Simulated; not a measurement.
# Ba2Br2F2, LDA: a self-consistent calculation at fixed positions

Program: an electronic-structure code (development build), plane waves with its own PAW datasets. The cell is a known structure type with other elements put in, at an estimated volume, with no exact symmetry. It was generated, and needn't be a real material.

## Input

Lengths are in Å, energies in eV and positions fractional. Keys for the starting density, mixing and convergence are left out.

```yaml
crystal:
  lattice:
    - [4.56504374, 0.01247534, 0.00017257]
    - [0.01247534, 4.59792469, -0.00699618]
    - [0.00028494, -0.01154826, 7.53701803]
  atoms:
    - { symbol: Ba, position: [0.222566, 0.24642, 0.185715] }
    - { symbol: Ba, position: [0.639732, 0.677155, 0.82529] }
    - { symbol: Br, position: [0.194902, 0.260965, 0.666154] }
    - { symbol: Br, position: [0.827286, 0.768373, 0.403393] }
    - { symbol: F, position: [0.727381, 0.162475, 0.97034] }
    - { symbol: F, position: [0.238313, 0.776536, 0.069586] }
kpoints:
  mp_grid: { grid: [4, 4, 3], shift: [0.5, 0.5, 0.0] }
magnetization:
  spin_polarized: false
scf:
  occupations: { method: cold, width: 0.0988 }
  lower_state_search: "off"
hamiltonian:
  pseudopotentials: { kind: paw }
  xc: lda
basis:
  ecutwfc: 420
```

## Result

- Free energy: -18546.6157 eV per cell, -3091.1026 eV per atom (its zero depends on the PAW datasets)
- Energy extrapolated to zero smearing: -18546.6157 eV per cell
- Valence electrons: 48
- k-points at the start of the run: 24
- Spin: not polarised

Electrons near each atom are the smooth valence density's integral over a sphere (radii in Å: Ba 1.40, Br 1.40, F 0.96). The spheres may overlap, only waves up to 11 Å⁻¹ are summed, and the values aren't ionic charges.

| Atom | Electrons |
|---|---|
| Ba 1 | 7.36 |
| Ba 2 | 7.36 |
| Br 3 | 6.10 |
| Br 4 | 6.07 |
| F 5 | 6.67 |
| F 6 | 6.70 |

Long-wave Fourier components of the smooth valence density, as its integral over the cell times exp(-iG·r), in electrons:

| h k l | d, Å | Re | Im |
|---|---|---|---|
| 0 0 1 | 7.537 | 11.5 | -0.03 |
| 0 1 0 | 4.598 | 2.17 | 0.24 |
| 1 0 0 | 4.565 | 0.71 | -1.59 |
| 0 1 -1 | 3.930 | 1.93 | 1.56 |
| 0 1 1 | 3.920 | 3.92 | -3.44 |
| 1 0 1 | 3.905 | -10.1 | -4.80 |
| 1 0 -1 | 3.905 | 2.25 | 3.10 |
| 0 0 2 | 3.768 | 2.78 | -1.71 |
| 1 1 0 | 3.248 | -1.26 | -0.22 |
| 1 -1 0 | 3.231 | 2.91 | 2.58 |
| 1 1 -1 | 2.985 | 7.58 | 1.09 |
| 1 1 1 | 2.981 | 13.4 | -0.35 |
| 1 -1 1 | 2.972 | -13.2 | 3.73 |
| 1 -1 -1 | 2.967 | -7.68 | -0.13 |

This state isn't known to be the ground state.
